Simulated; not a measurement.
# LaO3Mn, PBE0: a self-consistent calculation at fixed positions

Program: an electronic-structure code (development build), plane waves with its own PAW datasets. The cell matches entry 1542145 of the Crystallography Open Database, at 0.999 times its volume per atom.

## Input

Lengths are in Å, energies in eV and positions fractional. Keys for the starting density, mixing and convergence are left out.

```yaml
crystal:
  lattice:
    - [3.878138, 0.0, 0.0]
    - [0.0, 3.878138, 0.0]
    - [0.0, 0.0, 3.878138]
  atoms:
    - { symbol: La, position: [0.0, 0.0, 0.0] }
    - { symbol: O, position: [0.5, 0.5, 0.0] }
    - { symbol: O, position: [0.0, 0.5, 0.5] }
    - { symbol: O, position: [0.5, 0.0, 0.5] }
    - { symbol: Mn, position: [0.5, 0.5, 0.5], spin: 4.5 }
kpoints:
  mp_grid: { grid: [5, 5, 5], shift: [0, 0, 0] }
magnetization:
  spin_polarized: true
scf:
  occupations: { method: fermi_dirac, width: 0.032 }
hamiltonian:
  pseudopotentials: { kind: paw }
  xc: pbe0
basis:
  ecutwfc: 420
```

## Result

- Free energy: -11859.4175 eV per cell, -2371.8835 eV per atom (its zero depends on the PAW datasets)
- Energy extrapolated to zero smearing: -11859.4172 eV per cell
- Valence electrons: 44
- k-points at the start of the run: 10
- Spin: collinear
- Total spin moment of the cell: about 4.0 μB

Electrons near each atom are the smooth valence density's integral over a sphere (radii in Å: La 1.40, O 0.95, Mn 1.40). The spheres may overlap, only waves up to 11 Å⁻¹ are summed, and the values aren't ionic charges. The spin moments are the program's own, from other spheres that don't overlap.

| Atom | Electrons | Spin moment, μB |
|---|---|---|
| La 1 | 8.03 | 0.01 |
| O 2 | 5.78 | 0.01 |
| O 3 | 5.78 | 0.01 |
| O 4 | 5.78 | 0.01 |
| Mn 5 | 15.57 | 3.42 |

Long-wave Fourier components of the smooth valence density, as its integral over the cell times exp(-iG·r), in electrons:

| h k l | d, Å | Re | Im |
|---|---|---|---|
| 0 0 1 | 3.878 | -11.2 | 0.00 |
| 0 1 0 | 3.878 | -11.2 | 0.00 |
| 1 0 0 | 3.878 | -11.2 | 0.00 |
| 0 1 1 | 2.742 | 8.78 | 0.00 |
| 0 1 -1 | 2.742 | 8.78 | 0.00 |
| 1 0 1 | 2.742 | 8.78 | 0.00 |
| 1 0 -1 | 2.742 | 8.78 | 0.00 |
| 1 1 0 | 2.742 | 8.78 | 0.00 |
| 1 -1 0 | 2.742 | 8.78 | 0.00 |
| 1 1 1 | 2.239 | 4.33 | 0.00 |
| 1 1 -1 | 2.239 | 4.33 | 0.00 |
| 1 -1 1 | 2.239 | 4.33 | 0.00 |
| 1 -1 -1 | 2.239 | 4.33 | 0.00 |
| 0 0 2 | 1.939 | 17.2 | 0.00 |

This state isn't known to be the ground state.
